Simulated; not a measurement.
# Y2O4Cu2, r2SCAN: a self-consistent calculation at fixed positions

Program: an electronic-structure code (development build), plane waves with its own PAW datasets. The cell matches entry 1531596 of the Crystallography Open Database, at 1.016 times its volume per atom.

## Input

Lengths are in Å, energies in eV and positions fractional. Keys for the starting density, mixing and convergence are left out.

```yaml
crystal:
  lattice:
    - [3.5568535, 0.0, 0.0]
    - [-1.77842675, 3.08032138, 0.0]
    - [0.0, 0.0, 11.46149731]
  atoms:
    - { symbol: "Y", position: [0.0, 0.0, 0.0] }
    - { symbol: "Y", position: [0.0, 0.0, 0.5] }
    - { symbol: O, position: [0.3333, 0.6667, 0.0905] }
    - { symbol: O, position: [0.6666, 0.3333, 0.5905] }
    - { symbol: O, position: [0.3333, 0.6667, 0.4095] }
    - { symbol: O, position: [0.6667, 0.3334, 0.9095] }
    - { symbol: Cu, position: [0.3333, 0.6667, 0.25] }
    - { symbol: Cu, position: [0.6666, 0.3333, 0.75] }
kpoints:
  mp_grid: { grid: [6, 6, 2], shift: [0.0, 0.0, 0.0] }
magnetization:
  spin_polarized: true
scf:
  occupations: { method: fermi_dirac }
hamiltonian:
  pseudopotentials: { kind: paw }
  xc: r2scan
basis:
  ecutwfc: 500
```

## Result

- Free energy: -23266.6047 eV per cell, -2908.3256 eV per atom (its zero depends on the PAW datasets)
- Energy extrapolated to zero smearing: -23266.6047 eV per cell
- Valence electrons: 84
- k-points at the start of the run: 40
- Spin: collinear, with every site's spin moment under 0.01 μB

Electrons near each atom are the smooth valence density's integral over a sphere (radii in Å: Y 1.40, O 0.95, Cu 1.40). The spheres may overlap, only waves up to 11 Å⁻¹ are summed, and the values aren't ionic charges.

| Atom | Electrons |
|---|---|
| Y 1 | 8.95 |
| Y 2 | 8.95 |
| O 3 | 5.77 |
| O 4 | 5.77 |
| O 5 | 5.77 |
| O 6 | 5.77 |
| Cu 7 | 19.00 |
| Cu 8 | 19.00 |

Long-wave Fourier components of the smooth valence density, as its integral over the cell times exp(-iG·r), in electrons:

| h k l | d, Å | Re | Im |
|---|---|---|---|
| 0 0 2 | 5.731 | -8.38 | 0.00 |
| 1 0 0 | 3.080 | -13.2 | -0.01 |
| 1 -1 0 | 3.080 | -13.2 | -0.01 |
| 0 1 0 | 3.080 | -13.2 | 0.00 |
| 1 0 1 | 2.975 | -33.5 | -0.01 |
| 1 0 -1 | 2.975 | 33.5 | 0.01 |
| 1 -1 1 | 2.975 | 33.5 | 0.01 |
| 1 -1 -1 | 2.975 | -33.5 | -0.01 |
| 0 1 1 | 2.975 | 33.5 | 0.00 |
| 0 1 -1 | 2.975 | -33.5 | 0.00 |
| 0 0 4 | 2.865 | 27.3 | 0.00 |
| 1 0 2 | 2.713 | 19.6 | 0.01 |
| 1 0 -2 | 2.713 | 19.6 | 0.00 |
| 1 -1 2 | 2.713 | 19.6 | 0.00 |

This state isn't known to be the ground state.
